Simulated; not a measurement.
# Tl2Zn2, PBE: a self-consistent calculation at fixed positions

Program: an electronic-structure code (development build), plane waves with its own PAW datasets. The cell is a known structure type with other elements put in, at an estimated volume. It was generated, and needn't be a real material.

## Input

Lengths are in Å, energies in eV and positions fractional. Keys for the starting density, mixing and convergence are left out.

```yaml
crystal:
  lattice:
    - [2.287051, 3.961286, 0.0]
    - [-2.287051, 3.961286, 0.0]
    - [0.0, 0.0, 7.37394]
  atoms:
    - { symbol: Tl, position: [0.3333, 0.3334, 0.382] }
    - { symbol: Tl, position: [0.6666, 0.6667, 0.882] }
    - { symbol: Zn, position: [0.3333, 0.3334, 0.0] }
    - { symbol: Zn, position: [0.6666, 0.6667, 0.5] }
kpoints:
  mp_grid: { grid: [5, 5, 3], shift: [0.0, 0.0, 0.0] }
magnetization:
  spin_polarized: false
scf:
  occupations: { method: fermi_dirac }
  lower_state_search: "off"
hamiltonian:
  pseudopotentials: { kind: paw }
  xc: pbe
basis:
  ecutwfc: 420
```

## Result

- Free energy: -29524.6430 eV per cell, -7381.1607 eV per atom (its zero depends on the PAW datasets)
- Energy extrapolated to zero smearing: -29524.5867 eV per cell
- Valence electrons: 50
- k-points at the start of the run: 18
- Spin: not polarised

Electrons near each atom are the smooth valence density's integral over a sphere (radii in Å: Tl 1.40, Zn 1.40). The spheres may overlap, only waves up to 11 Å⁻¹ are summed, and the values aren't ionic charges.

| Atom | Electrons |
|---|---|
| Tl 1 | 11.28 |
| Tl 2 | 11.28 |
| Zn 3 | 11.04 |
| Zn 4 | 11.04 |

Long-wave Fourier components of the smooth valence density, as its integral over the cell times exp(-iG·r), in electrons:

| h k l | d, Å | Re | Im |
|---|---|---|---|
| 1 0 0 | 3.961 | -18.3 | -0.01 |
| 0 1 0 | 3.961 | -18.3 | 0.01 |
| 1 1 0 | 3.961 | -18.3 | 0.00 |
| 0 0 2 | 3.687 | 20.0 | 16.6 |
| 1 0 1 | 3.490 | -9.29 | -5.54 |
| 1 0 -1 | 3.490 | 9.30 | -5.53 |
| 0 1 1 | 3.490 | -9.30 | -5.53 |
| 0 1 -1 | 3.490 | 9.29 | -5.54 |
| 1 1 1 | 3.490 | 9.30 | 5.54 |
| 1 1 -1 | 3.490 | -9.30 | 5.54 |
| 1 0 2 | 2.699 | -8.44 | -6.08 |
| 1 0 -2 | 2.699 | -8.44 | 6.08 |
| 0 1 2 | 2.699 | -8.44 | -6.08 |
| 0 1 -2 | 2.699 | -8.44 | 6.08 |

This state isn't known to be the ground state.
